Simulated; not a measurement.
# In2Si2O7, r2SCAN: a self-consistent calculation at fixed positions

Program: an electronic-structure code (development build), plane waves with its own PAW datasets. The cell is a known structure type with other elements put in, at an estimated volume. It was generated, and needn't be a real material.

## Input

Lengths are in Å, energies in eV and positions fractional. Keys for the starting density, mixing and convergence are left out.

```yaml
crystal:
  lattice:
    - [3.300001, 4.355485, 0.0]
    - [3.300001, -4.355485, 0.0]
    - [1.056924, 0.0, -4.767471]
  atoms:
    - { symbol: In, position: [0.30714, 0.69286, 0.0] }
    - { symbol: In, position: [0.69286, 0.30714, 0.0] }
    - { symbol: Si, position: [0.23254, 0.23254, 0.59248] }
    - { symbol: Si, position: [0.76746, 0.76746, 0.40752] }
    - { symbol: O, position: [0.0, 0.0, 0.5] }
    - { symbol: O, position: [0.4084, 0.4084, 0.2718] }
    - { symbol: O, position: [0.5916, 0.5916, 0.7282] }
    - { symbol: O, position: [0.4049, 0.0733, 0.7879] }
    - { symbol: O, position: [0.9267, 0.5951, 0.2121] }
    - { symbol: O, position: [0.5951, 0.9267, 0.2121] }
    - { symbol: O, position: [0.0733, 0.4049, 0.7879] }
kpoints:
  mp_grid: { grid: [4, 4, 4], shift: [0.5, 0.5, 0.0] }
magnetization:
  spin_polarized: false
scf:
  occupations: { method: fermi_dirac }
  lower_state_search: "off"
hamiltonian:
  pseudopotentials: { kind: paw }
  xc: r2scan
basis:
  ecutwfc: 500
```

## Result

- Free energy: -16489.9977 eV per cell, -1499.0907 eV per atom (its zero depends on the PAW datasets)
- Energy extrapolated to zero smearing: -16489.9977 eV per cell
- Valence electrons: 76
- k-points at the start of the run: 22
- Spin: not polarised

Electrons near each atom are the smooth valence density's integral over a sphere (radii in Å: In 1.40, Si 1.40, O 0.95). The spheres may overlap, only waves up to 11 Å⁻¹ are summed, and the values aren't ionic charges.

| Atom | Electrons |
|---|---|
| In 1 | 11.62 |
| In 2 | 11.62 |
| Si 3 | 5.64 |
| Si 4 | 5.64 |
| O 5 | 5.92 |
| O 6 | 5.84 |
| O 7 | 5.84 |
| O 8 | 5.81 |
| O 9 | 5.81 |
| O 10 | 5.81 |
| O 11 | 5.81 |

Long-wave Fourier components of the smooth valence density, as its integral over the cell times exp(-iG·r), in electrons:

| h k l | d, Å | Re | Im |
|---|---|---|---|
| 0 1 0 | 5.180 | -9.71 | 0.00 |
| 1 0 0 | 5.180 | -9.71 | 0.00 |
| 0 0 1 | 4.768 | 14.6 | 0.00 |
| 1 -1 0 | 4.356 | -5.10 | 0.00 |
| 0 1 1 | 3.858 | -4.21 | 0.00 |
| 1 0 1 | 3.858 | -4.21 | 0.00 |
| 0 1 -1 | 3.238 | -14.6 | 0.00 |
| 1 0 -1 | 3.238 | -14.6 | 0.00 |
| 1 1 0 | 3.222 | 3.55 | 0.00 |
| 1 -1 1 | 3.216 | -21.8 | 0.00 |
| 1 -1 -1 | 3.216 | -21.8 | 0.00 |
| 1 1 1 | 2.986 | 17.8 | 0.00 |
| 1 -2 0 | 2.647 | 8.05 | 0.00 |
| 2 -1 0 | 2.647 | 8.05 | 0.00 |

This state isn't known to be the ground state.
